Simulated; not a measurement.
# O8F2Li2Os, r2SCAN: a self-consistent calculation at fixed positions

Program: an electronic-structure code (development build), plane waves with its own PAW datasets. The cell is a crystal's, with a point defect. It was generated, and needn't be a real material.

## Input

Lengths are in Å, energies in eV and positions fractional. Keys for the starting density, mixing and convergence are left out.

```yaml
crystal:
  lattice:
    - [4.908992, -0.009341, 0.006394]
    - [2.196808, 4.93776, 0.000142]
    - [0.410448, 1.90932, 5.343535]
  atoms:
    - { symbol: O, position: [0.252502, 0.260034, 0.076199] }
    - { symbol: O, position: [0.767157, 0.708273, 0.913382] }
    - { symbol: F, position: [0.299478, 0.88145, 0.363507] }
    - { symbol: F, position: [0.758001, 0.022682, 0.665293] }
    - { symbol: Li, position: [0.503507, 0.512563, 0.006339] }
    - { symbol: O, position: [0.852792, 0.26552, 0.345897] }
    - { symbol: O, position: [0.155231, 0.753623, 0.666995] }
    - { symbol: Os, position: [0.989913, 0.519102, 0.205723] }
    - { symbol: Li, position: [0.06436, 0.43432, 0.759915] }
    - { symbol: O, position: [0.271912, 0.703734, 0.200741] }
    - { symbol: O, position: [0.824129, 0.230719, 0.815466] }
    - { symbol: O, position: [0.679902, 0.780952, 0.436651] }
    - { symbol: O, position: [0.339735, 0.226586, 0.570829] }
kpoints:
  mp_grid: { grid: [4, 4, 4], shift: [0.0, 0.0, 0.0] }
magnetization:
  spin_polarized: false
scf:
  occupations: { method: fermi_dirac, width: 0.0692 }
  lower_state_search: "off"
hamiltonian:
  pseudopotentials: { kind: paw }
  xc: r2scan
basis:
  ecutwfc: 500
```

## Result

- Free energy: -17943.9744 eV per cell, -1380.3057 eV per atom (its zero depends on the PAW datasets)
- Energy extrapolated to zero smearing: -17943.9136 eV per cell
- Valence electrons: 84
- k-points at the start of the run: 36
- Spin: not polarised

Electrons near each atom are the smooth valence density's integral over a sphere (radii in Å: O 0.95, F 0.96, Li 1.40, Os 1.40). The spheres may overlap, only waves up to 11 Å⁻¹ are summed, and the values aren't ionic charges.

| Atom | Electrons |
|---|---|
| O 1 | 5.68 |
| O 2 | 5.70 |
| F 3 | 6.51 |
| F 4 | 6.47 |
| Li 5 | 3.73 |
| O 6 | 5.72 |
| O 7 | 5.30 |
| Os 8 | 16.03 |
| Li 9 | 4.58 |
| O 10 | 5.57 |
| O 11 | 5.30 |
| O 12 | 5.32 |
| O 13 | 5.33 |

Long-wave Fourier components of the smooth valence density, as its integral over the cell times exp(-iG·r), in electrons:

| h k l | d, Å | Re | Im |
|---|---|---|---|
| 0 0 1 | 5.344 | -3.66 | -8.58 |
| 0 1 0 | 4.654 | -6.83 | 3.39 |
| 1 0 0 | 4.477 | 13.1 | -0.24 |
| 0 1 1 | 4.297 | -8.39 | 10.4 |
| 1 1 0 | 4.181 | -9.63 | -0.37 |
| 1 1 1 | 3.744 | -15.6 | 6.51 |
| 1 0 -1 | 3.563 | 14.6 | 4.02 |
| 1 0 1 | 3.314 | -6.19 | -3.11 |
| 0 1 -1 | 3.040 | -16.9 | -12.0 |
| 1 1 -1 | 2.974 | 7.02 | -5.79 |
| 0 1 2 | 2.751 | 1.25 | 2.19 |
| 1 -1 0 | 2.723 | -11.3 | 4.60 |
| 1 -1 -1 | 2.704 | 7.16 | -10.1 |
| 0 0 2 | 2.672 | -9.54 | -2.66 |

This state isn't known to be the ground state.
